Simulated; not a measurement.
# KCu4P3, PBE +U: a self-consistent calculation at fixed positions

Program: an electronic-structure code (development build), plane waves with its own PAW datasets. The cell is a known structure type with other elements put in, at an estimated volume. It was generated, and needn't be a real material.

## Input

Lengths are in Å, energies in eV and positions fractional. Keys for the starting density, mixing and convergence are left out.

```yaml
crystal:
  lattice:
    - [3.932097, 0.0, 0.0]
    - [-1.966048, 3.4053, 0.0]
    - [-1.966048, 1.1351, 10.652329]
  atoms:
    - { symbol: K, position: [0.5, 0.5, 0.5] }
    - { symbol: Cu, position: [0.09027, 0.90973, 0.27081] }
    - { symbol: Cu, position: [0.90973, 0.09027, 0.72919] }
    - { symbol: Cu, position: [0.30177, 0.69823, 0.90531] }
    - { symbol: Cu, position: [0.69823, 0.30177, 0.09469] }
    - { symbol: P, position: [0.22904, 0.77096, 0.68712] }
    - { symbol: P, position: [0.77096, 0.22904, 0.31288] }
    - { symbol: P, position: [0.0, 0.0, 0.0] }
kpoints:
  mp_grid: { grid: [5, 5, 2], shift: [0.5, 0.5, 0.5] }
magnetization:
  spin_polarized: true
  magnetic_field: 3.98
scf:
  occupations: { method: fermi_dirac }
hamiltonian:
  pseudopotentials: { kind: paw }
  xc: pbe
  hubbard:
    projectors: all-electron-ortho-atomic
    sites: [{ species: Cu, l: d, u_eff: 4.13 }]
basis:
  ecutwfc: 420
```

## Result

- Free energy: -30303.4477 eV per cell, -3787.9310 eV per atom (its zero depends on the PAW datasets)
- Energy extrapolated to zero smearing: -30303.3656 eV per cell
- Valence electrons: 100
- k-points at the start of the run: 15
- Spin: collinear, with every site's spin moment under 0.01 μB

Electrons near each atom are the smooth valence density's integral over a sphere (radii in Å: K 1.40, Cu 1.40, P 1.39). The spheres may overlap, only waves up to 11 Å⁻¹ are summed, and the values aren't ionic charges.

| Atom | Electrons |
|---|---|
| K 1 | 7.93 |
| Cu 2 | 18.68 |
| Cu 3 | 18.68 |
| Cu 4 | 18.53 |
| Cu 5 | 18.53 |
| P 6 | 4.58 |
| P 7 | 4.58 |
| P 8 | 4.36 |

Long-wave Fourier components of the smooth valence density, as its integral over the cell times exp(-iG·r), in electrons:

| h k l | d, Å | Re | Im |
|---|---|---|---|
| 0 0 1 | 10.652 | 18.4 | 0.00 |
| 0 0 2 | 5.326 | -15.0 | 0.00 |
| 0 0 3 | 3.551 | 6.39 | 0.00 |
| 1 0 0 | 3.386 | 13.1 | 0.00 |
| 0 1 0 | 3.386 | 13.1 | 0.00 |
| 1 -1 -1 | 3.386 | 13.1 | 0.00 |
| 1 0 -1 | 3.330 | -7.91 | 0.00 |
| 0 1 1 | 3.330 | -7.91 | 0.00 |
| 1 -1 0 | 3.330 | -7.93 | 0.00 |
| 0 1 -1 | 3.133 | -0.77 | 0.00 |
| 1 0 1 | 3.133 | -0.77 | 0.00 |
| 1 -1 -2 | 3.133 | -0.75 | 0.00 |
| 0 1 2 | 3.005 | -58.0 | 0.00 |
| 1 0 -2 | 3.005 | -58.0 | 0.00 |

This state isn't known to be the ground state.
